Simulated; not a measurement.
# Eu4, HSE06: a self-consistent calculation at fixed positions

Program: an electronic-structure code (development build), plane waves with its own PAW datasets. The cell is a known structure type with other elements put in, then strained and with its atoms displaced. It was generated, and needn't be a real material.

## Input

Lengths are in Å, energies in eV and positions fractional. Keys for the starting density, mixing and convergence are left out.

```yaml
crystal:
  lattice:
    - [-0.058128, 4.927621, 4.852963]
    - [7.629483, -2.490547, 2.366026]
    - [2.651022, 2.59421, -2.585945]
  atoms:
    - { symbol: Eu, position: [0.934176, 0.971069, 0.023689], spin: 7.0 }
    - { symbol: Eu, position: [0.03572, 0.488002, 0.586571], spin: 7.0 }
    - { symbol: Eu, position: [0.471422, 0.287249, 0.268425], spin: 7.0 }
    - { symbol: Eu, position: [0.542625, 0.721058, 0.723064], spin: 7.0 }
kpoints:
  mp_grid: { grid: [3, 3, 4], shift: [0, 0, 0] }
magnetization:
  spin_polarized: true
scf:
  occupations: { method: cold, width: 0.2637 }
hamiltonian:
  pseudopotentials: { kind: paw }
  xc: hse06
basis:
  ecutwfc: 420
```

## Result

- Free energy: -35074.2698 eV per cell, -8768.5674 eV per atom (its zero depends on the PAW datasets)
- Energy extrapolated to zero smearing: -35074.2684 eV per cell
- Valence electrons: 68
- k-points at the start of the run: 19
- Spin: collinear
- Total spin moment of the cell: about 29.9 μB

Electrons near each atom are the smooth valence density's integral over a sphere (radii in Å: Eu 1.40). The spheres may overlap, only waves up to 11 Å⁻¹ are summed, and the values aren't ionic charges. The spin moments are the program's own, from other spheres that don't overlap.

| Atom | Electrons | Spin moment, μB |
|---|---|---|
| Eu 1 | 14.73 | 7.11 |
| Eu 2 | 14.74 | 7.16 |
| Eu 3 | 14.73 | 7.14 |
| Eu 4 | 14.75 | 7.16 |

Long-wave Fourier components of the smooth valence density, as its integral over the cell times exp(-iG·r), in electrons:

| h k l | d, Å | Re | Im |
|---|---|---|---|
| 0 1 0 | 8.193 | -6.62 | 1.81 |
| 1 0 0 | 6.915 | -0.87 | 3.96 |
| 1 -1 0 | 5.343 | 11.7 | 6.99 |
| 1 1 0 | 5.227 | -2.63 | 9.66 |
| 0 0 1 | 4.428 | -1.89 | 4.53 |
| 0 1 1 | 4.274 | 0.16 | -5.15 |
| 0 2 0 | 4.096 | 1.17 | 7.23 |
| 1 0 1 | 3.741 | 0.96 | 10.9 |
| 1 0 -1 | 3.717 | 6.93 | 1.89 |
| 1 -1 -1 | 3.643 | 40.1 | 6.01 |
| 1 1 1 | 3.627 | 40.8 | -3.30 |
| 0 1 -1 | 3.603 | 41.8 | 8.93 |
| 1 -2 0 | 3.559 | 39.1 | -3.40 |
| 1 2 0 | 3.490 | 40.0 | 4.74 |

This state isn't known to be the ground state.
